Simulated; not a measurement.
# P2Ga, a composed functional: a self-consistent calculation at fixed positions

Program: an electronic-structure code (development build), plane waves with its own PAW datasets. The cell is a crystal's, with a point defect. It was generated, and needn't be a real material.

## Input

Lengths are in Å, energies in eV and positions fractional. Keys for the starting density, mixing and convergence are left out.

```yaml
crystal:
  lattice:
    - [0.031004, 3.13182, 3.132758]
    - [3.143056, 0.025964, 3.137798]
    - [3.170233, 3.164037, -0.001213]
  atoms:
    - { symbol: P, position: [0.276735, 0.246249, 0.232637] }
    - { symbol: P, position: [0.754738, 0.72784, 0.714908] }
    - { symbol: Ga, position: [0.491218, 0.514707, 0.524846] }
kpoints:
  mp_grid: { grid: [5, 5, 5], shift: [0.0, 0.5, 0.0] }
magnetization:
  spin_polarized: false
scf:
  occupations: { method: gaussian, width: 0.08 }
  lower_state_search: "off"
hamiltonian:
  pseudopotentials: { kind: paw }
  xc: { exchange: r2scan, correlation: pbesol }
basis:
  ecutwfc: 500
```

## Result

- Free energy: -5316.4363 eV per cell, -1772.1454 eV per atom (its zero depends on the PAW datasets)
- Energy extrapolated to zero smearing: -5316.4324 eV per cell
- Valence electrons: 23
- k-points at the start of the run: 63
- Spin: not polarised

Electrons near each atom are the smooth valence density's integral over a sphere (radii in Å: P 1.39, Ga 1.40). The spheres may overlap, only waves up to 11 Å⁻¹ are summed, and the values aren't ionic charges.

| Atom | Electrons |
|---|---|
| P 1 | 4.16 |
| P 2 | 4.17 |
| Ga 3 | 11.92 |

Long-wave Fourier components of the smooth valence density, as its integral over the cell times exp(-iG·r), in electrons:

| h k l | d, Å | Re | Im |
|---|---|---|---|
| 0 0 1 | 3.646 | -10.1 | 1.50 |
| 1 1 1 | 3.644 | -8.86 | 2.04 |
| 0 1 0 | 3.604 | -10.1 | 0.89 |
| 1 0 0 | 3.596 | -10.2 | -0.52 |
| 0 1 1 | 3.141 | 5.32 | -3.23 |
| 1 1 0 | 3.136 | 5.49 | -0.28 |
| 1 0 1 | 3.135 | 5.44 | -1.20 |
| 1 1 2 | 2.240 | 8.20 | -2.26 |
| 1 2 1 | 2.220 | 8.26 | -1.88 |
| 0 1 -1 | 2.219 | 8.68 | 0.38 |
| 1 0 -1 | 2.218 | 8.50 | 1.28 |
| 2 1 1 | 2.215 | 8.48 | -0.98 |
| 1 -1 0 | 2.198 | 8.49 | 0.91 |
| 1 2 2 | 1.903 | -6.04 | 2.87 |

This state isn't known to be the ground state.
